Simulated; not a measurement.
# AgDy, ωPBEh: a self-consistent calculation at fixed positions

Program: an electronic-structure code (development build), plane waves with its own PAW datasets. The cell is a known structure type with other elements put in, at an estimated volume. It was generated, and needn't be a real material.

## Input

Lengths are in Å, energies in eV and positions fractional. Keys for the starting density, mixing and convergence are left out.

```yaml
crystal:
  lattice:
    - [3.745838, 0.0, 0.0]
    - [0.0, 3.745838, 0.0]
    - [0.0, 0.0, 3.721692]
  atoms:
    - { symbol: Ag, position: [0.5, 0.5, 0.5] }
    - { symbol: Dy, position: [0.0, 0.0, 0.0] }
kpoints:
  mp_grid: { grid: [3, 3, 3], shift: [0, 0, 0] }
magnetization:
  spin_polarized: false
scf:
  occupations: { method: methfessel_paxton, width: 0.0107 }
hamiltonian:
  pseudopotentials: { kind: paw }
  xc: wpbeh
basis:
  ecutwfc: 420
```

## Result

The hybrid ran on the mesh above. Its free energy and density were then corrected to a 5×5×5 mesh, by adding the change that a PBE run showed between the two meshes.

- Free energy: -18184.7615 eV per cell, -9092.3808 eV per atom (its zero depends on the PAW datasets)
- Valence electrons: 39
- Spin: not polarised

Electrons near each atom are the smooth valence density's integral over a sphere (radii in Å: Ag 1.40, Dy 1.40). The spheres may overlap, only waves up to 11 Å⁻¹ are summed, and the values aren't ionic charges.

| Atom | Electrons |
|---|---|
| Ag 1 | 18.10 |
| Dy 2 | 17.87 |

Long-wave Fourier components of the smooth valence density, as its integral over the cell times exp(-iG·r), in electrons:

| h k l | d, Å | Re | Im |
|---|---|---|---|
| 0 0 1 | 3.722 | -0.03 | 0.00 |
| 1 1 0 | 2.649 | 23.0 | 0.00 |
| 1 -1 0 | 2.649 | 23.0 | 0.00 |
| 0 1 1 | 2.640 | 23.0 | 0.00 |
| 0 1 -1 | 2.640 | 23.0 | 0.00 |
| 1 0 1 | 2.640 | 23.0 | 0.00 |
| 1 0 -1 | 2.640 | 23.0 | 0.00 |
| 1 1 1 | 2.158 | 0.48 | 0.00 |
| 1 1 -1 | 2.158 | 0.48 | 0.00 |
| 1 -1 1 | 2.158 | 0.47 | 0.00 |
| 1 -1 -1 | 2.158 | 0.47 | 0.00 |
| 0 2 0 | 1.873 | 15.7 | 0.00 |
| 2 0 0 | 1.873 | 15.7 | 0.00 |
| 0 0 2 | 1.861 | 15.5 | 0.00 |

A later search on this cell and these settings reached a state 320 meV per atom lower, so the state above isn't the ground state.
